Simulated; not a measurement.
# Pd2PrAl3, PBEsol: a self-consistent calculation at fixed positions

Program: an electronic-structure code (development build), plane waves with its own PAW datasets. The cell is a known structure type with other elements put in, at an estimated volume. It was generated, and needn't be a real material.

## Input

Lengths are in Å, energies in eV and positions fractional. Keys for the starting density, mixing and convergence are left out.

```yaml
crystal:
  lattice:
    - [2.724737, 4.719381, 0.0]
    - [-2.724737, 4.719381, 0.0]
    - [0.0, 0.0, 4.227931]
  atoms:
    - { symbol: Pd, position: [0.3333, 0.3334, 0.0] }
    - { symbol: Pd, position: [0.6666, 0.6667, 0.0] }
    - { symbol: Pr, position: [0.0, 0.0, 0.0] }
    - { symbol: Al, position: [0.5, 0.5, 0.5] }
    - { symbol: Al, position: [0.5, 0.0, 0.5] }
    - { symbol: Al, position: [0.0, 0.5, 0.5] }
kpoints:
  mp_grid: { grid: [4, 4, 4], shift: [0.0, 0.0, 0.5] }
magnetization:
  spin_polarized: false
scf:
  occupations: { method: fermi_dirac, width: 0.0228 }
  lower_state_search: "off"
hamiltonian:
  pseudopotentials: { kind: paw }
  xc: pbesol
basis:
  ecutwfc: 420
```

## Result

- Free energy: -22232.6903 eV per cell, -3705.4484 eV per atom (its zero depends on the PAW datasets)
- Energy extrapolated to zero smearing: -22232.6776 eV per cell
- Valence electrons: 58
- k-points at the start of the run: 14
- Spin: not polarised

Electrons near each atom are the smooth valence density's integral over a sphere (radii in Å: Pd 1.40, Pr 1.40, Al 1.40). The spheres may overlap, only waves up to 11 Å⁻¹ are summed, and the values aren't ionic charges.

| Atom | Electrons |
|---|---|
| Pd 1 | 17.45 |
| Pd 2 | 17.45 |
| Pr 3 | 10.37 |
| Al 4 | 2.27 |
| Al 5 | 2.27 |
| Al 6 | 2.27 |

Long-wave Fourier components of the smooth valence density, as its integral over the cell times exp(-iG·r), in electrons:

| h k l | d, Å | Re | Im |
|---|---|---|---|
| 0 1 0 | 4.719 | -7.61 | 0.00 |
| 1 0 0 | 4.719 | -7.61 | 0.00 |
| 1 1 0 | 4.719 | -7.60 | 0.00 |
| 0 0 1 | 4.228 | 32.9 | 0.00 |
| 0 1 1 | 3.149 | -5.56 | 0.00 |
| 0 1 -1 | 3.149 | -5.56 | 0.00 |
| 1 0 1 | 3.149 | -5.56 | 0.00 |
| 1 0 -1 | 3.149 | -5.56 | 0.00 |
| 1 1 1 | 3.149 | -5.56 | 0.00 |
| 1 1 -1 | 3.149 | -5.56 | 0.00 |
| 1 -1 0 | 2.725 | 25.8 | 0.01 |
| 1 2 0 | 2.725 | 25.8 | -0.01 |
| 2 1 0 | 2.725 | 25.8 | 0.01 |
| 0 2 0 | 2.360 | -5.45 | 0.01 |

This state isn't known to be the ground state.
